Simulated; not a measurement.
# Te4Au2Cl2, PBEsol: a self-consistent calculation at fixed positions

Program: an electronic-structure code (development build), plane waves with its own PAW datasets. The cell is a slab in vacuum. It was generated, and needn't be a real material.

## Input

Lengths are in Å, energies in eV and positions fractional. Keys for the starting density, mixing and convergence are left out.

```yaml
crystal:
  lattice:
    - [8.798142, 0.0, 0.0]
    - [0.212435, -6.225697, 0.0]
    - [0.0, 0.0, 11.44738]
  atoms:
    - { symbol: Te, position: [0.949658, 0.82156, 0.036958] }
    - { symbol: Te, position: [0.425864, 0.420632, 0.276953] }
    - { symbol: Te, position: [0.035798, 0.37575, 0.284316] }
    - { symbol: Te, position: [0.558374, 0.807798, 0.027203] }
    - { symbol: Au, position: [0.756958, 0.964914, 0.195305] }
    - { symbol: Au, position: [0.209009, 0.237069, 0.125636] }
    - { symbol: Cl, position: [0.768982, 0.401616, 0.13619] }
    - { symbol: Cl, position: [0.239161, 0.844049, 0.20006] }
kpoints:
  mp_grid: { grid: [2, 3, 1], shift: [0.0, 0.5, 0.0] }
magnetization:
  spin_polarized: false
scf:
  occupations: { method: fermi_dirac }
  lower_state_search: "off"
hamiltonian:
  pseudopotentials: { kind: paw }
  xc: pbesol
basis:
  ecutwfc: 420
```

## Result

- Free energy: -55735.5394 eV per cell, -6966.9424 eV per atom (its zero depends on the PAW datasets)
- Energy extrapolated to zero smearing: -55735.3369 eV per cell
- Valence electrons: 116
- k-points at the start of the run: 4
- Spin: not polarised

Electrons near each atom are the smooth valence density's integral over a sphere (radii in Å: Te 1.40, Au 1.40, Cl 1.28). The spheres may overlap, only waves up to 11 Å⁻¹ are summed, and the values aren't ionic charges.

| Atom | Electrons |
|---|---|
| Te 1 | 13.86 |
| Te 2 | 13.82 |
| Te 3 | 13.92 |
| Te 4 | 13.83 |
| Au 5 | 17.67 |
| Au 6 | 17.73 |
| Cl 7 | 6.05 |
| Cl 8 | 6.06 |

Long-wave Fourier components of the smooth valence density, as its integral over the cell times exp(-iG·r), in electrons:

| h k l | d, Å | Re | Im |
|---|---|---|---|
| 0 0 1 | 11.447 | 49.6 | -77.8 |
| 1 0 0 | 8.793 | 7.97 | 0.52 |
| 1 0 1 | 6.973 | -1.27 | 0.81 |
| 1 0 -1 | 6.973 | 7.65 | 14.1 |
| 0 1 0 | 6.226 | 5.20 | -2.52 |
| 0 0 2 | 5.724 | -18.6 | -36.6 |
| 0 1 1 | 5.469 | 1.80 | 19.0 |
| 0 1 -1 | 5.469 | 34.8 | 12.7 |
| 1 1 0 | 5.165 | -20.8 | 9.71 |
| 1 -1 0 | 5.001 | 26.4 | 24.5 |
| 1 0 2 | 4.797 | 1.46 | 2.29 |
| 1 0 -2 | 4.797 | -5.24 | 12.7 |
| 1 1 1 | 4.708 | -4.02 | 11.1 |
| 1 1 -1 | 4.708 | -23.1 | -10.7 |

This state isn't known to be the ground state.
